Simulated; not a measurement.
# O6WSr2Mn, r2SCAN: a self-consistent calculation at fixed positions

Program: an electronic-structure code (development build), plane waves with its own PAW datasets. The cell is a known structure type with other elements put in, at an estimated volume. It was generated, and needn't be a real material.

## Input

Lengths are in Å, energies in eV and positions fractional. Keys for the starting density, mixing and convergence are left out.

```yaml
crystal:
  lattice:
    - [0.0, 4.040713, 4.040713]
    - [4.040713, 0.0, 4.040713]
    - [4.040713, 4.040713, 0.0]
  atoms:
    - { symbol: O, position: [0.75, 0.25, 0.25] }
    - { symbol: O, position: [0.25, 0.75, 0.25] }
    - { symbol: O, position: [0.25, 0.75, 0.75] }
    - { symbol: O, position: [0.75, 0.25, 0.75] }
    - { symbol: O, position: [0.25, 0.25, 0.75] }
    - { symbol: O, position: [0.75, 0.75, 0.25] }
    - { symbol: W, position: [0.0, 0.0, 0.0] }
    - { symbol: Sr, position: [0.25, 0.25, 0.25] }
    - { symbol: Sr, position: [0.75, 0.75, 0.75] }
    - { symbol: Mn, position: [0.5, 0.5, 0.5] }
kpoints:
  mp_grid: { grid: [4, 4, 4], shift: [0.0, 0.0, 0.0] }
magnetization:
  spin_polarized: true
  magnetic_field: -190.53
scf:
  occupations: { method: fermi_dirac }
hamiltonian:
  pseudopotentials: { kind: paw }
  xc: r2scan
basis:
  ecutwfc: 500
```

## Result

- Free energy: -24834.1834 eV per cell, -2483.4183 eV per atom (its zero depends on the PAW datasets)
- Energy extrapolated to zero smearing: -24834.1395 eV per cell
- Valence electrons: 85
- k-points at the start of the run: 8
- Spin: collinear
- Total spin moment of the cell: about -4.2 μB

Electrons near each atom are the smooth valence density's integral over a sphere (radii in Å: O 0.95, W 1.40, Sr 1.40, Mn 1.40). The spheres may overlap, only waves up to 11 Å⁻¹ are summed, and the values aren't ionic charges. The spin moments are the program's own, from other spheres that don't overlap.

| Atom | Electrons | Spin moment, μB |
|---|---|---|
| O 1 | 5.73 | -0.03 |
| O 2 | 5.73 | -0.03 |
| O 3 | 5.73 | -0.03 |
| O 4 | 5.73 | -0.03 |
| O 5 | 5.73 | -0.03 |
| O 6 | 5.73 | -0.03 |
| W 7 | 12.74 | 0.07 |
| Sr 8 | 7.97 | 0.00 |
| Sr 9 | 7.97 | 0.00 |
| Mn 10 | 14.83 | -3.70 |

Long-wave Fourier components of the smooth valence density, as the integral over the cell of the density times exp(-iG·r), in electrons:

| h k l | d, Å | Re | Im |
|---|---|---|---|
| 0 0 1 | 4.666 | -2.35 | 0.00 |
| 0 1 0 | 4.666 | -2.35 | 0.00 |
| 1 0 0 | 4.666 | -2.35 | 0.00 |
| 1 1 1 | 4.666 | -2.35 | 0.00 |
| 0 1 1 | 4.041 | 19.2 | 0.00 |
| 1 0 1 | 4.041 | 19.2 | 0.00 |
| 1 1 0 | 4.041 | 19.2 | 0.00 |
| 1 2 1 | 2.857 | 16.6 | 0.00 |
| 2 1 1 | 2.857 | 16.6 | 0.00 |
| 0 1 -1 | 2.857 | 16.6 | 0.00 |
| 1 0 -1 | 2.857 | 16.6 | 0.00 |
| 1 1 2 | 2.857 | 16.6 | 0.00 |
| 1 -1 0 | 2.857 | 16.6 | 0.00 |
| 0 1 2 | 2.437 | -3.52 | 0.00 |

This state isn't known to be the ground state.
